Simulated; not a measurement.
# TbAl2Si2, a composed functional: a self-consistent calculation at fixed positions

Program: an electronic-structure code (development build), plane waves with its own PAW datasets. The cell matches entry 1521449 of the Crystallography Open Database, at 0.991 times its volume per atom.

## Input

Lengths are in Å, energies in eV and positions fractional. Keys for the starting density, mixing and convergence are left out.

```yaml
crystal:
  lattice:
    - [4.17082892, 0.0, 0.0]
    - [-2.08541446, 3.61204351, 0.0]
    - [0.0, 0.0, 6.57523603]
  atoms:
    - { symbol: Tb, position: [0.0, 0.0, 0.0] }
    - { symbol: Al, position: [0.3333, 0.6667, 0.6442] }
    - { symbol: Al, position: [0.6667, 0.3333, 0.3558] }
    - { symbol: Si, position: [0.3333, 0.6667, 0.2602] }
    - { symbol: Si, position: [0.6667, 0.3333, 0.7398] }
kpoints:
  mp_grid: { grid: [5, 5, 3], shift: [0.0, 0.0, 0.0] }
magnetization:
  spin_polarized: false
scf:
  occupations: { method: gaussian, width: 0.0382 }
  lower_state_search: "off"
hamiltonian:
  pseudopotentials: { kind: paw }
  xc:
    exchange: { pbe: { weight: 1.0, kappa: 0.716, mu: 0.2413 } }
    correlation: pbesol
basis:
  ecutwfc: 420
```

## Result

- Free energy: -12341.1029 eV per cell, -2468.2206 eV per atom (its zero depends on the PAW datasets)
- Energy extrapolated to zero smearing: -12341.0945 eV per cell
- Valence electrons: 33
- k-points at the start of the run: 24
- Spin: not polarised

Electrons near each atom are the smooth valence density's integral over a sphere (radii in Å: Tb 1.40, Al 1.40, Si 1.40). The spheres may overlap, only waves up to 11 Å⁻¹ are summed, and the values aren't ionic charges.

| Atom | Electrons |
|---|---|
| Tb 1 | 16.92 |
| Al 2 | 2.23 |
| Al 3 | 2.23 |
| Si 4 | 3.57 |
| Si 5 | 3.57 |

Long-wave Fourier components of the smooth valence density, as its integral over the cell times exp(-iG·r), in electrons:

| h k l | d, Å | Re | Im |
|---|---|---|---|
| 0 0 1 | 6.575 | 13.7 | 0.00 |
| 1 -1 0 | 3.612 | 10.5 | 0.00 |
| 0 1 0 | 3.612 | 10.5 | 0.00 |
| 1 0 0 | 3.612 | 10.5 | 0.00 |
| 0 0 2 | 3.288 | 9.22 | 0.00 |
| 1 -1 1 | 3.166 | 14.0 | 0.00 |
| 1 -1 -1 | 3.166 | 11.2 | 0.00 |
| 0 1 1 | 3.166 | 14.0 | 0.00 |
| 0 1 -1 | 3.166 | 11.1 | 0.00 |
| 1 0 1 | 3.166 | 11.1 | 0.00 |
| 1 0 -1 | 3.166 | 14.0 | 0.00 |
| 1 -1 2 | 2.431 | 10.2 | 0.00 |
| 1 -1 -2 | 2.431 | 10.2 | 0.00 |
| 0 1 2 | 2.431 | 10.2 | 0.00 |

This state isn't known to be the ground state.
